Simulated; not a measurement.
# PbTiO3, a composed functional: a self-consistent calculation at fixed positions

Program: an electronic-structure code (development build), plane waves with its own PAW datasets. The cell is a known structure type with other elements put in, at an estimated volume. It was generated, and needn't be a real material.

## Input

Lengths are in Å, energies in eV and positions fractional. Keys for the starting density, mixing and convergence are left out.

```yaml
crystal:
  lattice:
    - [-3.84569458, 0.0, 0.0]
    - [0.0, -2.7384925, 2.74693804]
    - [0.0, 2.7384925, 2.74693804]
  atoms:
    - { symbol: Pb, position: [0.0, 0.0, 0.0], spin: 0.0 }
    - { symbol: Ti, position: [0.5, 0.5079, 0.5079], spin: 1.0 }
    - { symbol: O, position: [0.0, 0.4921, 0.4921], spin: 0.0 }
    - { symbol: O, position: [0.5, 0.99371, 0.50251], spin: 0.0 }
    - { symbol: O, position: [0.5, 0.50251, 0.99371], spin: 0.0 }
kpoints:
  mp_grid: { grid: [3, 3, 3], shift: [0, 0, 0] }
magnetization:
  spin_polarized: true
scf:
  occupations: { method: fermi_dirac }
hamiltonian:
  pseudopotentials: { kind: paw }
  xc: { preset: r2scan0, exx: 0.274 }
basis:
  ecutwfc: 500
```

## Result

The hybrid ran on the mesh above. Its free energy and density were then corrected to a 5×5×5 mesh, by adding the change that an r2SCAN run showed between the two meshes.

- Free energy: -16129.9143 eV per cell, -3225.9829 eV per atom (its zero depends on the PAW datasets)
- Valence electrons: 44
- k-points at the start of the run: 8
- Spin: collinear, with every site's spin moment under 0.01 μB

Electrons near each atom are the smooth valence density's integral over a sphere (radii in Å: Pb 1.40, Ti 1.40, O 0.95). The spheres may overlap, only waves up to 11 Å⁻¹ are summed, and the values aren't ionic charges.

| Atom | Electrons |
|---|---|
| Pb 1 | 11.80 |
| Ti 2 | 12.15 |
| O 3 | 5.82 |
| O 4 | 5.81 |
| O 5 | 5.81 |

Long-wave Fourier components of the smooth valence density, as its integral over the cell times exp(-iG·r), in electrons:

| h k l | d, Å | Re | Im |
|---|---|---|---|
| 0 0 1 | 3.879 | -4.30 | 0.46 |
| 0 1 0 | 3.879 | -4.30 | 0.46 |
| 1 0 0 | 3.846 | -4.31 | 0.00 |
| 0 1 1 | 2.747 | 9.02 | -0.45 |
| 0 1 -1 | 2.739 | 9.06 | 0.00 |
| 1 0 1 | 2.731 | 9.01 | -0.78 |
| 1 0 -1 | 2.731 | 9.01 | 0.78 |
| 1 1 0 | 2.731 | 9.01 | -0.78 |
| 1 -1 0 | 2.731 | 9.01 | 0.78 |
| 1 1 1 | 2.235 | 10.4 | 1.07 |
| 1 -1 -1 | 2.235 | 10.4 | -1.07 |
| 1 1 -1 | 2.231 | 10.4 | 0.00 |
| 1 -1 1 | 2.231 | 10.4 | 0.00 |
| 0 0 2 | 1.939 | 17.4 | 0.00 |

This state isn't known to be the ground state. A hybrid can settle in a wrong state on a partly filled d or f shell, so these values are doubtful.
